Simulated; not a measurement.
# CRh2B2Ce, PBE: a self-consistent calculation at fixed positions

Program: an electronic-structure code (development build), plane waves with its own PAW datasets. The cell matches entry 1531790 of the Crystallography Open Database, at 1.039 times its volume per atom.

## Input

Lengths are in Å, energies in eV and positions fractional. Keys for the starting density, mixing and convergence are left out.

```yaml
crystal:
  lattice:
    - [-1.94635392, 1.94635392, 5.15381147]
    - [1.94635392, -1.94635392, 5.15381147]
    - [1.94635392, 1.94635392, -5.15381147]
  atoms:
    - { symbol: C, position: [0.0, 0.0, 0.0] }
    - { symbol: Rh, position: [0.75, 0.25, 0.5] }
    - { symbol: Rh, position: [0.25, 0.75, 0.5] }
    - { symbol: B, position: [0.14772, 0.14772, 0.0] }
    - { symbol: B, position: [0.85228, 0.85228, 0.0] }
    - { symbol: Ce, position: [0.5, 0.5, 0.0] }
kpoints:
  mp_grid: { grid: [5, 5, 6], shift: [0.0, 0.0, 0.5] }
magnetization:
  spin_polarized: true
scf:
  occupations: { method: fermi_dirac, width: 0.0123 }
hamiltonian:
  pseudopotentials: { kind: paw }
  xc: pbe
basis:
  ecutwfc: 420
```

## Result

- Free energy: -19947.8112 eV per cell, -3324.6352 eV per atom (its zero depends on the PAW datasets)
- Energy extrapolated to zero smearing: -19947.8106 eV per cell
- Valence electrons: 56
- k-points at the start of the run: 45
- Spin: collinear
- Total spin moment of the cell: about 0.2 μB

Electrons near each atom are the smooth valence density's integral over a sphere (radii in Å: C 1.06, Rh 1.40, B 1.15, Ce 1.40). The spheres may overlap, only waves up to 11 Å⁻¹ are summed, and the values aren't ionic charges. The spin moments are the program's own, from other spheres that don't overlap.

| Atom | Electrons | Spin moment, μB |
|---|---|---|
| C 1 | 4.10 | -0.01 |
| Rh 2 | 16.57 | -0.02 |
| Rh 3 | 16.57 | -0.02 |
| B 4 | 3.33 | 0.00 |
| B 5 | 3.33 | 0.00 |
| Ce 6 | 9.28 | 0.19 |

Long-wave Fourier components of the smooth valence density, as its integral over the cell times exp(-iG·r), in electrons:

| h k l | d, Å | Re | Im |
|---|---|---|---|
| 1 1 -1 | 5.154 | -18.4 | 0.00 |
| 0 1 0 | 3.642 | -1.07 | 0.00 |
| 0 1 -1 | 3.642 | -1.07 | 0.00 |
| 1 0 0 | 3.642 | -1.07 | 0.00 |
| 1 0 -1 | 3.642 | -1.07 | 0.00 |
| 0 0 1 | 2.753 | -11.4 | 0.00 |
| 1 -1 0 | 2.753 | -11.4 | 0.00 |
| 2 2 -2 | 2.577 | 22.1 | 0.00 |
| 1 2 -2 | 2.576 | -3.25 | 0.00 |
| 1 2 -1 | 2.576 | -3.25 | 0.00 |
| 2 1 -2 | 2.576 | -3.25 | 0.00 |
| 2 1 -1 | 2.576 | -3.25 | 0.00 |
| 0 2 -1 | 2.428 | 21.5 | 0.00 |
| 1 1 0 | 2.428 | 21.5 | 0.00 |

This state isn't known to be the ground state. An open f shell has many self-consistent states, and a run often ends in a higher one.
